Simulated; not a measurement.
# Ge2Ni2Co2, r2SCAN: a self-consistent calculation at fixed positions

Program: an electronic-structure code (development build), plane waves with its own PAW datasets. The cell is a known structure type with other elements put in, at an estimated volume. It was generated, and needn't be a real material.

## Input

Lengths are in Å, energies in eV and positions fractional. Keys for the starting density, mixing and convergence are left out.

```yaml
crystal:
  lattice:
    - [1.93537, 3.352155, 0.0]
    - [-1.93537, 3.352155, 0.0]
    - [0.0, 0.0, 4.892917]
  atoms:
    - { symbol: Ge, position: [0.3333, 0.3334, 0.25] }
    - { symbol: Ge, position: [0.6666, 0.6667, 0.75] }
    - { symbol: Ni, position: [0.3333, 0.3334, 0.75] }
    - { symbol: Ni, position: [0.6666, 0.6667, 0.25] }
    - { symbol: Co, position: [0.0, 0.0, 0.0] }
    - { symbol: Co, position: [0.0, 0.0, 0.5] }
kpoints:
  mp_grid: { grid: [5, 5, 4], shift: [0.0, 0.0, 0.0] }
magnetization:
  spin_polarized: false
scf:
  occupations: { method: fermi_dirac, width: 0.05 }
  lower_state_search: "off"
hamiltonian:
  pseudopotentials: { kind: paw }
  xc: r2scan
basis:
  ecutwfc: 500
```

## Result

- Free energy: -30559.6001 eV per cell, -5093.2667 eV per atom (its zero depends on the PAW datasets)
- Energy extrapolated to zero smearing: -30559.5833 eV per cell
- Valence electrons: 98
- k-points at the start of the run: 27
- Spin: not polarised

Electrons near each atom are the smooth valence density's integral over a sphere (radii in Å: Ge 1.40, Ni 1.38, Co 1.39). The spheres may overlap, only waves up to 11 Å⁻¹ are summed, and the values aren't ionic charges.

| Atom | Electrons |
|---|---|
| Ge 1 | 13.73 |
| Ge 2 | 13.73 |
| Ni 3 | 18.48 |
| Ni 4 | 18.48 |
| Co 5 | 17.25 |
| Co 6 | 17.25 |

Long-wave Fourier components of the smooth valence density, as its integral over the cell times exp(-iG·r), in electrons:

| h k l | d, Å | Re | Im |
|---|---|---|---|
| 0 1 0 | 3.352 | 2.07 | 0.01 |
| 1 0 0 | 3.352 | 2.07 | -0.01 |
| 1 1 0 | 3.352 | 2.09 | 0.00 |
| 0 1 1 | 2.765 | 6.76 | 0.00 |
| 0 1 -1 | 2.765 | -6.76 | 0.00 |
| 1 0 1 | 2.765 | 6.76 | 0.00 |
| 1 0 -1 | 2.765 | -6.76 | 0.00 |
| 1 1 1 | 2.765 | -6.76 | 0.00 |
| 1 1 -1 | 2.765 | 6.76 | 0.00 |
| 0 0 2 | 2.446 | -19.0 | 0.00 |
| 0 1 2 | 1.976 | 36.6 | -0.01 |
| 0 1 -2 | 1.976 | 36.6 | -0.01 |
| 1 0 2 | 1.976 | 36.6 | 0.01 |
| 1 0 -2 | 1.976 | 36.6 | 0.01 |

This state isn't known to be the ground state.
